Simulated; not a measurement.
# Lu2Cl2O4H4, PBE with spin-orbit coupling: a self-consistent calculation at fixed positions

Program: an electronic-structure code (development build), plane waves with its own PAW datasets. The cell matches entry 4315699 of the Crystallography Open Database, at 1.036 times its volume per atom.

## Input

Lengths are in Å, energies in eV and positions fractional. Keys for the starting density, mixing and convergence are left out.

```yaml
crystal:
  lattice:
    - [6.257544, 0.0, 0.0]
    - [0.0, 3.55514, 0.0]
    - [-1.706433, 0.0, 6.406041]
  atoms:
    - { symbol: Lu, position: [0.27931, 0.25, 0.10637] }
    - { symbol: Lu, position: [0.72069, 0.75, 0.89363] }
    - { symbol: Cl, position: [0.2271, 0.75, 0.4222] }
    - { symbol: Cl, position: [0.7729, 0.25, 0.5778] }
    - { symbol: O, position: [0.1052, 0.75, 0.906] }
    - { symbol: O, position: [0.8948, 0.25, 0.094] }
    - { symbol: H, position: [0.131, 0.75, 0.7645] }
    - { symbol: H, position: [0.869, 0.25, 0.2355] }
    - { symbol: O, position: [0.5412, 0.75, 0.1582] }
    - { symbol: O, position: [0.4588, 0.25, 0.8418] }
    - { symbol: H, position: [0.6442, 0.75, 0.2996] }
    - { symbol: H, position: [0.3558, 0.25, 0.7004] }
kpoints:
  mp_grid: { grid: [3, 5, 3], shift: [0.0, 0.0, 0.0] }
magnetization:
  noncollinear: true
  spin_orbit: true
scf:
  occupations: { method: cold, width: 0.0125 }
hamiltonian:
  pseudopotentials: { kind: paw_fr }
  xc: pbe
basis:
  ecutwfc: 420
```

## Result

- Free energy: -34005.8668 eV per cell, -2833.8222 eV per atom (its zero depends on the PAW datasets)
- Energy extrapolated to zero smearing: -34005.8668 eV per cell
- Valence electrons: 92
- k-points at the start of the run: 15
- Spin: spinor wavefunctions, with every site's spin moment under 0.01 μB

Electrons near each atom are the smooth valence density's integral over a sphere (radii in Å: Lu 1.40, Cl 1.28, O 0.95, H 0.66). The spheres may overlap, only waves up to 11 Å⁻¹ are summed, and the values aren't ionic charges.

| Atom | Electrons |
|---|---|
| Lu 1 | 22.84 |
| Lu 2 | 22.84 |
| Cl 3 | 6.25 |
| Cl 4 | 6.25 |
| O 5 | 5.87 |
| O 6 | 5.87 |
| H 7 | 0.99 |
| H 8 | 0.99 |
| O 9 | 5.87 |
| O 10 | 5.87 |
| H 11 | 0.99 |
| H 12 | 0.99 |

Long-wave Fourier components of the smooth valence density, as its integral over the cell times exp(-iG·r), in electrons:

| h k l | d, Å | Re | Im |
|---|---|---|---|
| 0 0 1 | 6.406 | 39.8 | 0.00 |
| 1 0 0 | 6.047 | -8.31 | 0.00 |
| 1 0 -1 | 5.101 | 17.1 | 0.00 |
| 1 0 1 | 3.922 | -25.8 | 0.00 |
| 0 0 2 | 3.203 | 10.5 | 0.00 |
| 1 0 -2 | 3.190 | 25.7 | 0.00 |
| 0 1 1 | 3.108 | -15.6 | 0.00 |
| 0 1 -1 | 3.108 | 15.6 | 0.00 |
| 1 1 0 | 3.065 | -23.7 | 0.00 |
| 1 -1 0 | 3.065 | 23.7 | 0.00 |
| 2 0 -1 | 3.054 | -21.0 | 0.00 |
| 2 0 0 | 3.023 | -29.1 | 0.00 |
| 1 1 -1 | 2.917 | -20.3 | 0.00 |
| 1 -1 -1 | 2.917 | 20.3 | 0.00 |

This state isn't known to be the ground state.
